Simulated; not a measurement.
# Sn4La4, PBE: a self-consistent calculation at fixed positions

Program: an electronic-structure code (development build), plane waves with its own PAW datasets. The cell is a known structure type with other elements put in, then strained and with its atoms displaced. It was generated, and needn't be a real material.

## Input

Lengths are in Å, energies in eV and positions fractional. Keys for the starting density, mixing and convergence are left out.

```yaml
crystal:
  lattice:
    - [4.708493, -0.134538, 0.121093]
    - [2.557367, -7.07922, 0.046909]
    - [-0.179156, -0.013364, -7.04989]
  atoms:
    - { symbol: Sn, position: [0.400478, 0.185083, 0.422024] }
    - { symbol: Sn, position: [0.598326, 0.78244, 0.977845] }
    - { symbol: Sn, position: [0.536299, 0.815376, 0.540698] }
    - { symbol: Sn, position: [0.452729, 0.189844, 0.064955] }
    - { symbol: La, position: [0.032972, 0.861111, 0.232178] }
    - { symbol: La, position: [0.952658, 0.111444, 0.737535] }
    - { symbol: La, position: [0.197907, 0.559133, 0.74391] }
    - { symbol: La, position: [0.813202, 0.425401, 0.279814] }
kpoints:
  mp_grid: { grid: [4, 3, 3], shift: [0.0, 0.0, 0.5] }
magnetization:
  spin_polarized: false
scf:
  occupations: { method: fermi_dirac }
  lower_state_search: "off"
hamiltonian:
  pseudopotentials: { kind: paw }
  xc: pbe
basis:
  ecutwfc: 420
```

## Result

- Free energy: -49101.2546 eV per cell, -6137.6568 eV per atom (its zero depends on the PAW datasets)
- Energy extrapolated to zero smearing: -49101.1514 eV per cell
- Valence electrons: 100
- k-points at the start of the run: 19
- Spin: not polarised

Electrons near each atom are the smooth valence density's integral over a sphere (radii in Å: Sn 1.40, La 1.40). The spheres may overlap, only waves up to 11 Å⁻¹ are summed, and the values aren't ionic charges.

| Atom | Electrons |
|---|---|
| Sn 1 | 12.63 |
| Sn 2 | 12.46 |
| Sn 3 | 12.46 |
| Sn 4 | 12.52 |
| La 5 | 8.35 |
| La 6 | 8.24 |
| La 7 | 8.22 |
| La 8 | 8.32 |

Long-wave Fourier components of the smooth valence density, as the integral over the cell of the density times exp(-iG·r), in electrons:

| h k l | d, Å | Re | Im |
|---|---|---|---|
| 0 0 1 | 7.043 | -0.97 | -5.81 |
| 0 1 0 | 7.003 | 13.4 | 0.94 |
| 0 1 1 | 4.981 | -9.48 | 0.18 |
| 0 1 -1 | 4.951 | 8.16 | 3.75 |
| 1 1 0 | 4.534 | -18.0 | -0.54 |
| 1 0 0 | 4.379 | -20.3 | -0.32 |
| 1 1 -1 | 3.897 | -2.41 | 0.55 |
| 1 0 -1 | 3.804 | -3.04 | 1.43 |
| 1 1 1 | 3.732 | 3.15 | 9.40 |
| 1 0 1 | 3.638 | 1.74 | 8.13 |
| 0 0 2 | 3.521 | 9.05 | -1.51 |
| 0 2 0 | 3.502 | -21.4 | -1.93 |
| 1 2 0 | 3.411 | 12.9 | 1.61 |
| 1 -1 0 | 3.220 | 1.49 | -0.31 |

This state isn't known to be the ground state.
